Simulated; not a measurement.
# Y3B3Mg3, a composed functional: a self-consistent calculation at fixed positions

Program: an electronic-structure code (development build), plane waves with its own PAW datasets. The cell is a known structure type with other elements put in, then strained and with its atoms displaced. It was generated, and needn't be a real material.

## Input

Lengths are in Å, energies in eV and positions fractional. Keys for the starting density, mixing and convergence are left out.

```yaml
crystal:
  lattice:
    - [3.283363, 5.845922, 0.071713]
    - [-3.19355, 5.794068, 0.049786]
    - [0.013335, 0.042659, 4.153061]
  atoms:
    - { symbol: "Y", position: [0.548878, 0.430745, 0.494927] }
    - { symbol: "Y", position: [0.425712, 0.011727, 0.484518] }
    - { symbol: "Y", position: [0.003707, 0.562207, 0.434016] }
    - { symbol: B, position: [0.299519, 0.363198, 0.01971] }
    - { symbol: B, position: [0.679574, 0.640328, 0.012398] }
    - { symbol: B, position: [0.971353, 0.012159, 0.53172] }
    - { symbol: Mg, position: [0.254978, 0.760198, 0.983831] }
    - { symbol: Mg, position: [0.741644, 0.01356, 0.012651] }
    - { symbol: Mg, position: [0.959277, 0.274088, 0.055048] }
kpoints:
  mp_grid: { grid: [3, 3, 4], shift: [0.0, 0.0, 0.0] }
magnetization:
  spin_polarized: false
scf:
  occupations: { method: gaussian, width: 0.2043 }
  lower_state_search: "off"
hamiltonian:
  pseudopotentials: { kind: paw }
  xc: { exchange: r2scan, correlation: pbe }
basis:
  ecutwfc: 500
```

## Result

- Free energy: -17826.4712 eV per cell, -1980.7190 eV per atom (its zero depends on the PAW datasets)
- Energy extrapolated to zero smearing: -17826.4634 eV per cell
- Valence electrons: 72
- k-points at the start of the run: 19
- Spin: not polarised

Electrons near each atom are the smooth valence density's integral over a sphere (radii in Å: Y 1.40, B 1.15, Mg 1.40). The spheres may overlap, only waves up to 11 Å⁻¹ are summed, and the values aren't ionic charges.

| Atom | Electrons |
|---|---|
| Y 1 | 8.95 |
| Y 2 | 8.87 |
| Y 3 | 9.02 |
| B 4 | 2.62 |
| B 5 | 2.61 |
| B 6 | 2.45 |
| Mg 7 | 9.16 |
| Mg 8 | 9.16 |
| Mg 9 | 9.33 |

Long-wave Fourier components of the smooth valence density, as its integral over the cell times exp(-iG·r), in electrons:

| h k l | d, Å | Re | Im |
|---|---|---|---|
| 1 1 0 | 5.819 | 2.74 | 0.61 |
| 1 0 0 | 5.697 | 1.10 | 1.12 |
| 0 1 0 | 5.622 | -0.02 | -1.80 |
| 0 0 1 | 4.152 | 5.26 | -6.47 |
| 1 1 1 | 3.413 | 8.50 | 2.37 |
| 1 0 1 | 3.381 | 10.3 | -1.29 |
| 2 1 0 | 3.351 | -7.86 | -5.61 |
| 1 1 -1 | 3.347 | 10.6 | -4.77 |
| 0 1 1 | 3.347 | 4.84 | 3.11 |
| 0 1 -1 | 3.333 | 10.0 | -1.39 |
| 1 0 -1 | 3.331 | 7.11 | 6.02 |
| 1 2 0 | 3.305 | -6.58 | 6.11 |
| 1 -1 0 | 3.238 | -12.5 | 5.63 |
| 2 2 0 | 2.909 | 4.63 | -1.13 |

This state isn't known to be the ground state.
